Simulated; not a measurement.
# Ti2Pt2, a composed functional: a self-consistent calculation at fixed positions

Program: an electronic-structure code (development build), plane waves with its own PAW datasets. The cell is a slab in vacuum. It was generated, and needn't be a real material.

## Input

Lengths are in Å, energies in eV and positions fractional. Keys for the starting density, mixing and convergence are left out.

```yaml
crystal:
  lattice:
    - [4.350829, 0.0, 0.0]
    - [0.0004, 3.052477, 0.0]
    - [0.0, 0.0, 17.570703]
  atoms:
    - { symbol: Ti, position: [0.261253, 0.296105, 0.20633] }
    - { symbol: Ti, position: [0.76036, 0.355557, 0.061508] }
    - { symbol: Pt, position: [0.234514, 0.012572, 0.084442] }
    - { symbol: Pt, position: [0.712758, 0.875595, 0.194132] }
kpoints:
  mp_grid: { grid: [4, 6, 1], shift: [0.0, 0.5, 0.0] }
magnetization:
  spin_polarized: false
scf:
  occupations: { method: fermi_dirac, width: 0.1302 }
  lower_state_search: "off"
hamiltonian:
  pseudopotentials: { kind: paw }
  xc: { exchange: b88, correlation: pbe }
basis:
  ecutwfc: 420
```

## Result

- Free energy: -30137.3340 eV per cell, -7534.3335 eV per atom (its zero depends on the PAW datasets)
- Energy extrapolated to zero smearing: -30137.2066 eV per cell
- Valence electrons: 60
- k-points at the start of the run: 12
- Spin: not polarised

Electrons near each atom are the smooth valence density's integral over a sphere (radii in Å: Ti 1.40, Pt 1.40). The spheres may overlap, only waves up to 11 Å⁻¹ are summed, and the values aren't ionic charges.

| Atom | Electrons |
|---|---|
| Ti 1 | 11.24 |
| Ti 2 | 11.02 |
| Pt 3 | 17.23 |
| Pt 4 | 17.11 |

Long-wave Fourier components of the smooth valence density, as its integral over the cell times exp(-iG·r), in electrons:

| h k l | d, Å | Re | Im |
|---|---|---|---|
| 0 0 1 | 17.571 | 35.5 | -41.4 |
| 0 0 2 | 8.785 | -6.19 | -39.3 |
| 0 0 3 | 5.857 | -17.4 | -10.4 |
| 0 0 4 | 4.393 | -0.75 | 0.87 |
| 1 0 0 | 4.351 | -1.97 | -0.31 |
| 1 0 1 | 4.223 | 0.96 | 1.24 |
| 1 0 -1 | 4.223 | -0.12 | -4.24 |
| 1 0 2 | 3.899 | 2.24 | -2.11 |
| 1 0 -2 | 3.899 | 5.59 | -3.69 |
| 0 0 5 | 3.514 | 6.29 | -12.7 |
| 1 0 3 | 3.493 | -2.10 | -4.48 |
| 1 0 -3 | 3.493 | 8.33 | 2.56 |
| 1 0 4 | 3.091 | -7.07 | -0.15 |
| 1 0 -4 | 3.091 | 4.56 | 8.84 |

This state isn't known to be the ground state.
